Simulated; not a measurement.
# Ge8Er4Ir4, r2SCAN: a self-consistent calculation at fixed positions

Program: an electronic-structure code (development build), plane waves with its own PAW datasets. The cell is a slab in vacuum. It was generated, and needn't be a real material.

## Input

Lengths are in Å, energies in eV and positions fractional. Keys for the starting density, mixing and convergence are left out.

```yaml
crystal:
  lattice:
    - [4.251004, 0.0, 0.0]
    - [-2.118908, -9.236585, 0.0]
    - [0.0, 0.0, 20.505443]
  atoms:
    - { symbol: Ge, position: [0.559147, 0.133462, 0.032457] }
    - { symbol: Ge, position: [0.19928, 0.383344, 0.345682] }
    - { symbol: Er, position: [0.17714, 0.329136, 0.082507] }
    - { symbol: Er, position: [0.590868, 0.189238, 0.295486] }
    - { symbol: Ge, position: [0.755376, 0.519183, 0.053233] }
    - { symbol: Ge, position: [0.08227, 0.150553, 0.212529] }
    - { symbol: Ge, position: [0.013861, 0.006476, 0.326691] }
    - { symbol: Ge, position: [0.696789, 0.374209, 0.172213] }
    - { symbol: Ir, position: [0.443862, 0.859499, 0.337872] }
    - { symbol: Ir, position: [0.203425, 0.41924, 0.229181] }
    - { symbol: Ir, position: [0.32764, 0.660072, 0.042644] }
    - { symbol: Ir, position: [0.551653, 0.097356, 0.150246] }
    - { symbol: Ge, position: [0.435141, 0.878288, 0.217292] }
    - { symbol: Ge, position: [0.33223, 0.644593, 0.163332] }
    - { symbol: Er, position: [0.818303, 0.631953, 0.29337] }
    - { symbol: Er, position: [0.932159, 0.895323, 0.089551] }
kpoints:
  mp_grid: { grid: [4, 2, 1], shift: [0.5, 0.5, 0.0] }
magnetization:
  spin_polarized: false
scf:
  occupations: { method: fermi_dirac }
  lower_state_search: standard
hamiltonian:
  pseudopotentials: { kind: paw }
  xc: r2scan
basis:
  ecutwfc: 500
```

## Result

- Free energy: -130607.7615 eV per cell, -8162.9851 eV per atom (its zero depends on the PAW datasets)
- Energy extrapolated to zero smearing: -130606.9162 eV per cell
- Valence electrons: 268
- k-points at the start of the run: 4
- Spin: not polarised

Electrons near each atom are the smooth valence density's integral over a sphere (radii in Å: Ge 1.40, Er 1.40, Ir 1.40). The spheres may overlap, only waves up to 11 Å⁻¹ are summed, and the values aren't ionic charges.

| Atom | Electrons |
|---|---|
| Ge 1 | 12.89 |
| Ge 2 | 12.89 |
| Er 3 | 20.07 |
| Er 4 | 20.14 |
| Ge 5 | 13.02 |
| Ge 6 | 13.32 |
| Ge 7 | 13.02 |
| Ge 8 | 13.29 |
| Ir 9 | 15.96 |
| Ir 10 | 16.33 |
| Ir 11 | 15.98 |
| Ir 12 | 16.27 |
| Ge 13 | 13.09 |
| Ge 14 | 13.06 |
| Er 15 | 19.83 |
| Er 16 | 19.84 |

Long-wave Fourier components of the smooth valence density, as the integral over the cell of the density times exp(-iG·r), in electrons:

| h k l | d, Å | Re | Im |
|---|---|---|---|
| 0 0 1 | 20.505 | 76.9 | -195 |
| 0 0 2 | 10.253 | -57.6 | -52.8 |
| 0 1 0 | 9.237 | -0.12 | -19.1 |
| 0 1 1 | 8.422 | -27.1 | -9.83 |
| 0 1 -1 | 8.422 | 7.19 | -2.50 |
| 0 1 2 | 6.862 | -17.7 | 21.3 |
| 0 1 -2 | 6.862 | 2.29 | 3.38 |
| 0 0 3 | 6.835 | 34.1 | -14.6 |
| 0 1 3 | 5.494 | 8.02 | 11.7 |
| 0 1 -3 | 5.494 | -5.47 | 9.57 |
| 0 0 4 | 5.126 | -3.32 | -72.7 |
| 0 2 0 | 4.618 | 0.47 | -0.88 |
| 0 2 1 | 4.505 | 3.48 | -9.25 |
| 0 2 -1 | 4.505 | -3.53 | -9.63 |

This state isn't known to be the ground state. Spin polarisation was switched off, and a magnetic state may lie much lower.
